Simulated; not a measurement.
# CsF6Nb, PBEsol with spin-orbit coupling: a self-consistent calculation at fixed positions

Program: an electronic-structure code (development build), plane waves with its own PAW datasets. The cell is strained, with displaced atoms. It was generated, and needn't be a real material.

## Input

Lengths are in Å, energies in eV and positions fractional. Keys for the starting density, mixing and convergence are left out.

```yaml
crystal:
  lattice:
    - [3.951078, 2.328798, 2.858593]
    - [-3.874939, 2.279728, 2.78948]
    - [-0.004426, -4.569384, 2.791368]
  atoms:
    - { symbol: Cs, position: [0.998076, 0.992718, 0.000749] }
    - { symbol: F, position: [0.207135, 0.578435, 0.305031] }
    - { symbol: F, position: [0.316166, 0.200612, 0.5843] }
    - { symbol: F, position: [0.577025, 0.303035, 0.205705] }
    - { symbol: F, position: [0.800396, 0.406747, 0.693499] }
    - { symbol: F, position: [0.679028, 0.790648, 0.413893] }
    - { symbol: F, position: [0.419273, 0.698458, 0.783069] }
    - { symbol: Nb, position: [0.494435, 0.500474, 0.501544], spin: 1, spin_axis: [-0.00083, -0.85337, 0.52131] }
kpoints:
  mp_grid: { grid: [4, 4, 4], shift: [0.0, 0.5, 0.5] }
magnetization:
  noncollinear: true
  spin_orbit: true
scf:
  occupations: { method: methfessel_paxton, width: 0.211 }
hamiltonian:
  pseudopotentials: { kind: paw_fr }
  xc: pbesol
basis:
  ecutwfc: 420
```

## Result

- Free energy: -14897.7054 eV per cell, -1862.2132 eV per atom (its zero depends on the PAW datasets)
- Energy extrapolated to zero smearing: -14897.7054 eV per cell
- Valence electrons: 64
- k-points at the start of the run: 64
- Spin: spinor wavefunctions, with every site's spin moment under 0.01 μB

Electrons near each atom are the smooth valence density's integral over a sphere (radii in Å: Cs 1.40, F 0.96, Nb 1.40). The spheres may overlap, only waves up to 11 Å⁻¹ are summed, and the values aren't ionic charges.

| Atom | Electrons |
|---|---|
| Cs 1 | 6.68 |
| F 2 | 6.73 |
| F 3 | 6.72 |
| F 4 | 6.71 |
| F 5 | 6.69 |
| F 6 | 6.72 |
| F 7 | 6.74 |
| Nb 8 | 12.42 |

Long-wave Fourier components of the smooth valence density, as its integral over the cell times exp(-iG·r), in electrons:

| h k l | d, Å | Re | Im |
|---|---|---|---|
| 1 0 0 | 5.364 | -17.0 | -0.53 |
| 0 0 1 | 5.305 | -16.4 | 0.09 |
| 0 1 0 | 5.251 | -15.5 | -0.15 |
| 1 0 -1 | 3.975 | 13.2 | 0.32 |
| 0 1 -1 | 3.933 | 11.9 | -0.40 |
| 1 -1 0 | 3.912 | 10.9 | 0.60 |
| 1 1 0 | 3.611 | 11.7 | 0.10 |
| 1 0 1 | 3.597 | 12.7 | 0.82 |
| 0 1 1 | 3.559 | 12.0 | 0.27 |
| 1 1 -1 | 3.193 | -9.79 | 0.28 |
| 1 -1 1 | 3.151 | -8.34 | -1.56 |
| 1 -1 -1 | 3.147 | -8.53 | -0.11 |
| 1 1 1 | 2.813 | 22.2 | 1.01 |
| 2 0 0 | 2.682 | -1.47 | 0.81 |

This state isn't known to be the ground state.
